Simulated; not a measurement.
# OCSiH6, r2SCAN: a self-consistent calculation at fixed positions

Program: an electronic-structure code (development build), plane waves with its own PAW datasets. The system is an isolated atom, molecule or cluster in a periodic box.

## Input

Lengths are in Å, energies in eV and positions fractional. Keys for the starting density, mixing and convergence are left out.

```yaml
crystal:
  lattice:
    - [14.596427, 0.0, 0.0]
    - [0.0, 13.808434, 0.0]
    - [0.0, 0.0, 13.633051]
  atoms:
    - { symbol: O, position: [0.619233652, 0.491306461, 0.536748678] }
    - { symbol: C, position: [0.548592991, 0.474031305, 0.476749653] }
    - { symbol: Si, position: [0.446010925, 0.522867833, 0.531395826] }
    - { symbol: H, position: [0.613684214, 0.432208798, 0.58403474] }
    - { symbol: H, position: [0.537575291, 0.402495189, 0.452714727] }
    - { symbol: H, position: [0.560649738, 0.511916077, 0.407673097] }
    - { symbol: H, position: [0.380766348, 0.56983398, 0.464297287] }
    - { symbol: H, position: [0.467431235, 0.597504811, 0.592326903] }
    - { symbol: H, position: [0.39385672, 0.456456706, 0.573750008] }
kpoints:
  mp_grid: { grid: [1, 1, 1], shift: [0.0, 0.0, 0.0] }
magnetization:
  spin_polarized: false
scf:
  occupations: { method: fermi_dirac, width: 0.0694 }
  lower_state_search: "off"
hamiltonian:
  pseudopotentials: { kind: paw }
  xc: r2scan
basis:
  ecutwfc: 500
```

## Result

- Free energy: -1553.1441 eV per cell, -172.5716 eV per atom (its zero depends on the PAW datasets)
- Energy extrapolated to zero smearing: -1553.1441 eV per cell
- Valence electrons: 20
- k-points at the start of the run: 1
- Spin: not polarised

Electrons near each atom are the smooth valence density's integral over a sphere (radii in Å: O 0.95, C 1.06, Si 1.40, H 0.66). The spheres may overlap, only waves up to 11 Å⁻¹ are summed, and the values aren't ionic charges.

| Atom | Electrons |
|---|---|
| O 1 | 6.01 |
| C 2 | 5.05 |
| Si 3 | 4.62 |
| H 4 | 0.89 |
| H 5 | 0.94 |
| H 6 | 0.89 |
| H 7 | 0.74 |
| H 8 | 0.81 |
| H 9 | 0.84 |

Long-wave Fourier components of the smooth valence density, as its integral over the cell times exp(-iG·r), in electrons:

| h k l | d, Å | Re | Im |
|---|---|---|---|
| 1 0 0 | 14.596 | -16.6 | 3.67 |
| 0 1 0 | 13.808 | -18.8 | -0.44 |
| 0 0 1 | 13.633 | -18.6 | 1.94 |
| 1 1 0 | 10.031 | 16.7 | -3.34 |
| 1 -1 0 | 10.031 | 14.5 | -4.04 |
| 1 0 1 | 9.963 | 15.1 | -4.95 |
| 1 0 -1 | 9.963 | 15.7 | -2.13 |
| 0 1 1 | 9.701 | 17.3 | -1.33 |
| 0 1 -1 | 9.701 | 17.7 | 2.28 |
| 1 1 1 | 8.080 | -14.9 | 4.47 |
| 1 1 -1 | 8.080 | -16.1 | 1.84 |
| 1 -1 1 | 8.080 | -13.4 | 5.22 |
| 1 -1 -1 | 8.080 | -13.5 | 2.68 |
| 2 0 0 | 7.298 | 8.51 | -5.36 |

This state isn't known to be the ground state.
